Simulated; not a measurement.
# SnK2Cl6, PBE: a self-consistent calculation at fixed positions

Program: an electronic-structure code (development build), plane waves with its own PAW datasets. The cell matches entry 1010077 of the Crystallography Open Database, at 1.012 times its volume per atom.

## Input

Lengths are in Å, energies in eV and positions fractional. Keys for the starting density, mixing and convergence are left out.

```yaml
crystal:
  lattice:
    - [0.0, 4.999514, 4.999514]
    - [4.999514, 0.0, 4.999514]
    - [4.999514, 4.999514, 0.0]
  atoms:
    - { symbol: Sn, position: [0.0, 0.0, 0.0] }
    - { symbol: K, position: [0.25, 0.25, 0.25] }
    - { symbol: K, position: [0.75, 0.75, 0.75] }
    - { symbol: Cl, position: [0.755, 0.245, 0.245] }
    - { symbol: Cl, position: [0.245, 0.755, 0.245] }
    - { symbol: Cl, position: [0.245, 0.755, 0.755] }
    - { symbol: Cl, position: [0.755, 0.245, 0.755] }
    - { symbol: Cl, position: [0.245, 0.245, 0.755] }
    - { symbol: Cl, position: [0.755, 0.755, 0.245] }
kpoints:
  mp_grid: { grid: [3, 3, 3], shift: [0.0, 0.0, 0.0] }
magnetization:
  spin_polarized: false
scf:
  occupations: { method: fermi_dirac, width: 0.0779 }
  lower_state_search: "off"
hamiltonian:
  pseudopotentials: { kind: paw }
  xc: pbe
basis:
  ecutwfc: 420
```

## Result

- Free energy: -15589.8472 eV per cell, -1732.2052 eV per atom (its zero depends on the PAW datasets)
- Energy extrapolated to zero smearing: -15589.8472 eV per cell
- Valence electrons: 74
- k-points at the start of the run: 4
- Spin: not polarised

Electrons near each atom are the smooth valence density's integral over a sphere (radii in Å: Sn 1.40, K 1.40, Cl 1.28). The spheres may overlap, only waves up to 11 Å⁻¹ are summed, and the values aren't ionic charges.

| Atom | Electrons |
|---|---|
| Sn 1 | 12.28 |
| K 2 | 7.78 |
| K 3 | 7.78 |
| Cl 4 | 6.22 |
| Cl 5 | 6.22 |
| Cl 6 | 6.22 |
| Cl 7 | 6.22 |
| Cl 8 | 6.22 |
| Cl 9 | 6.22 |

Long-wave Fourier components of the smooth valence density, as its integral over the cell times exp(-iG·r), in electrons:

| h k l | d, Å | Re | Im |
|---|---|---|---|
| 0 0 1 | 5.773 | 12.7 | 0.00 |
| 0 1 0 | 5.773 | 12.7 | 0.00 |
| 1 0 0 | 5.773 | 12.7 | 0.00 |
| 1 1 1 | 5.773 | 12.7 | 0.00 |
| 0 1 1 | 5.000 | 8.12 | 0.00 |
| 1 0 1 | 5.000 | 8.12 | 0.00 |
| 1 1 0 | 5.000 | 8.12 | 0.00 |
| 0 1 -1 | 3.535 | 11.9 | 0.00 |
| 1 0 -1 | 3.535 | 11.9 | 0.00 |
| 1 1 2 | 3.535 | 11.9 | 0.00 |
| 1 -1 0 | 3.535 | 11.9 | 0.00 |
| 1 2 1 | 3.535 | 11.9 | 0.00 |
| 2 1 1 | 3.535 | 11.9 | 0.00 |
| 0 1 2 | 3.015 | 7.84 | 0.00 |

This state isn't known to be the ground state.
